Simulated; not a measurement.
# Tm2Pd6, PBE: a self-consistent calculation at fixed positions

Program: an electronic-structure code (development build), plane waves with its own PAW datasets. The cell is a known structure type with other elements put in, at an estimated volume. It was generated, and needn't be a real material.

## Input

Lengths are in Å, energies in eV and positions fractional. Keys for the starting density, mixing and convergence are left out.

```yaml
crystal:
  lattice:
    - [3.57749569, 0.0, 0.0]
    - [1.78874785, -10.45129237, 0.0]
    - [0.0, 0.0, -3.54336223]
  atoms:
    - { symbol: Tm, position: [0.8307, 0.3386, 0.75], spin: 2.0 }
    - { symbol: Tm, position: [0.1693, 0.6614, 0.25], spin: 2.0 }
    - { symbol: Pd, position: [0.70448, 0.59104, 0.75], spin: 1.0 }
    - { symbol: Pd, position: [0.29552, 0.40896, 0.25], spin: 1.0 }
    - { symbol: Pd, position: [0.42939, 0.14122, 0.75], spin: 1.0 }
    - { symbol: Pd, position: [0.57061, 0.85878, 0.25], spin: 1.0 }
    - { symbol: Pd, position: [0.92947, 0.14106, 0.25], spin: 1.0 }
    - { symbol: Pd, position: [0.07053, 0.85894, 0.75], spin: 1.0 }
kpoints:
  mp_grid: { grid: [5, 2, 5], shift: [0.5, 0.0, 0.5] }
magnetization:
  spin_polarized: true
scf:
  occupations: { method: fermi_dirac }
hamiltonian:
  pseudopotentials: { kind: paw }
  xc: pbe
basis:
  ecutwfc: 420
```

## Result

- Free energy: -67659.9193 eV per cell, -8457.4899 eV per atom (its zero depends on the PAW datasets)
- Energy extrapolated to zero smearing: -67659.6656 eV per cell
- Valence electrons: 154
- k-points at the start of the run: 18
- Spin: collinear
- Total spin moment of the cell: about 3.3 μB

Electrons near each atom are the smooth valence density's integral over a sphere (radii in Å: Tm 1.40, Pd 1.40). The spheres may overlap, only waves up to 11 Å⁻¹ are summed, and the values aren't ionic charges. The spin moments are the program's own, from other spheres that don't overlap.

| Atom | Electrons | Spin moment, μB |
|---|---|---|
| Tm 1 | 21.37 | 1.56 |
| Tm 2 | 21.37 | 1.56 |
| Pd 3 | 17.55 | 0.02 |
| Pd 4 | 17.55 | 0.02 |
| Pd 5 | 17.47 | 0.03 |
| Pd 6 | 17.47 | 0.03 |
| Pd 7 | 17.50 | 0.04 |
| Pd 8 | 17.50 | 0.04 |

Long-wave Fourier components of the smooth valence density, as the integral over the cell of the density times exp(-iG·r), in electrons:

| h k l | d, Å | Re | Im |
|---|---|---|---|
| 0 1 0 | 10.451 | -8.68 | 0.00 |
| 0 2 0 | 5.226 | -17.2 | 0.00 |
| 1 0 0 | 3.526 | 9.26 | 0.00 |
| 1 1 0 | 3.526 | 9.26 | 0.00 |
| 0 3 0 | 3.484 | -8.26 | 0.00 |
| 0 1 1 | 3.356 | 14.7 | 0.00 |
| 0 1 -1 | 3.356 | -14.7 | 0.00 |
| 1 -1 0 | 3.183 | -14.0 | 0.00 |
| 1 2 0 | 3.183 | -14.0 | 0.00 |
| 0 2 1 | 2.933 | -7.03 | 0.00 |
| 0 2 -1 | 2.933 | 7.03 | 0.00 |
| 1 3 0 | 2.718 | -4.33 | 0.00 |
| 1 -2 0 | 2.718 | -4.33 | 0.00 |
| 0 4 0 | 2.613 | -68.6 | 0.00 |

This state isn't known to be the ground state. An open f shell has many self-consistent states, and a run often ends in a higher one.
